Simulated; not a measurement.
# Na4Nb4O12, PBE: a self-consistent calculation at fixed positions

Program: an electronic-structure code (development build), plane waves with its own PAW datasets. The cell is disordered. It was generated, and needn't be a real material.

## Input

Lengths are in Å, energies in eV and positions fractional. Keys for the starting density, mixing and convergence are left out.

```yaml
crystal:
  lattice:
    - [6.185559, -0.341796, 0.544188]
    - [-0.235586, 6.070674, -0.348371]
    - [-1.333741, 1.188676, 6.982787]
  atoms:
    - { symbol: Na, position: [0.826077, 0.55348, 0.532443] }
    - { symbol: Na, position: [0.51159, 0.97488, 0.739054] }
    - { symbol: Na, position: [0.476479, 0.966644, 0.323972] }
    - { symbol: Na, position: [0.106155, 0.7175, 0.850751] }
    - { symbol: Nb, position: [0.915209, 0.066961, 0.539636] }
    - { symbol: Nb, position: [0.781438, 0.329337, 0.912081] }
    - { symbol: Nb, position: [0.532945, 0.452895, 0.198409] }
    - { symbol: Nb, position: [0.074899, 0.476579, 0.231876] }
    - { symbol: O, position: [0.815063, 0.738292, 0.223182] }
    - { symbol: O, position: [0.484758, 0.666041, 0.56542] }
    - { symbol: O, position: [0.952693, 0.033855, 0.089795] }
    - { symbol: O, position: [0.115043, 0.104043, 0.84838] }
    - { symbol: O, position: [0.375592, 0.402167, 0.488603] }
    - { symbol: O, position: [0.42347, 0.794939, 0.046089] }
    - { symbol: O, position: [0.161576, 0.342066, 0.959027] }
    - { symbol: O, position: [0.055154, 0.845549, 0.331498] }
    - { symbol: O, position: [0.417077, 0.537219, 0.780843] }
    - { symbol: O, position: [0.208908, 0.846789, 0.544021] }
    - { symbol: O, position: [0.686044, 0.769247, 0.99991] }
    - { symbol: O, position: [0.395385, 0.265476, 0.885975] }
kpoints:
  mp_grid: { grid: [3, 3, 3], shift: [0.5, 0.0, 0.0] }
magnetization:
  spin_polarized: false
scf:
  occupations: { method: cold, width: 0.0247 }
  lower_state_search: "off"
hamiltonian:
  pseudopotentials: { kind: paw }
  xc: pbe
basis:
  ecutwfc: 420
```

## Result

- Free energy: -30925.7794 eV per cell, -1546.2890 eV per atom (its zero depends on the PAW datasets)
- Energy extrapolated to zero smearing: -30925.7791 eV per cell
- Valence electrons: 160
- k-points at the start of the run: 14
- Spin: not polarised

Electrons near each atom are the smooth valence density's integral over a sphere (radii in Å: Na 1.40, Nb 1.40, O 0.95). The spheres may overlap, only waves up to 11 Å⁻¹ are summed, and the values aren't ionic charges.

| Atom | Electrons |
|---|---|
| Na 1 | 8.54 |
| Na 2 | 8.49 |
| Na 3 | 8.41 |
| Na 4 | 8.52 |
| Nb 5 | 10.93 |
| Nb 6 | 11.06 |
| Nb 7 | 11.03 |
| Nb 8 | 11.03 |
| O 9 | 5.50 |
| O 10 | 5.41 |
| O 11 | 5.35 |
| O 12 | 5.39 |
| O 13 | 5.37 |
| O 14 | 5.45 |
| O 15 | 5.50 |
| O 16 | 5.46 |
| O 17 | 5.38 |
| O 18 | 5.46 |
| O 19 | 5.38 |
| O 20 | 5.45 |

Long-wave Fourier components of the smooth valence density, as the integral over the cell of the density times exp(-iG·r), in electrons:

| h k l | d, Å | Re | Im |
|---|---|---|---|
| 0 0 1 | 7.124 | 7.93 | -0.30 |
| 1 0 0 | 6.159 | -0.10 | -2.20 |
| 0 1 0 | 6.021 | -7.81 | 8.63 |
| 1 0 -1 | 4.903 | -6.21 | 4.17 |
| 0 1 1 | 4.862 | 0.26 | -2.27 |
| 1 -1 0 | 4.505 | 4.90 | 2.92 |
| 1 0 1 | 4.448 | 5.60 | -4.66 |
| 0 1 -1 | 4.374 | -13.6 | -17.6 |
| 1 1 0 | 4.130 | 6.98 | -4.40 |
| 1 -1 -1 | 4.099 | 2.34 | 10.3 |
| 1 1 1 | 3.585 | -0.71 | 7.97 |
| 1 -1 1 | 3.571 | -1.13 | 0.23 |
| 0 0 2 | 3.562 | 4.53 | 8.73 |
| 1 1 -1 | 3.562 | -9.93 | -8.71 |

This state isn't known to be the ground state.
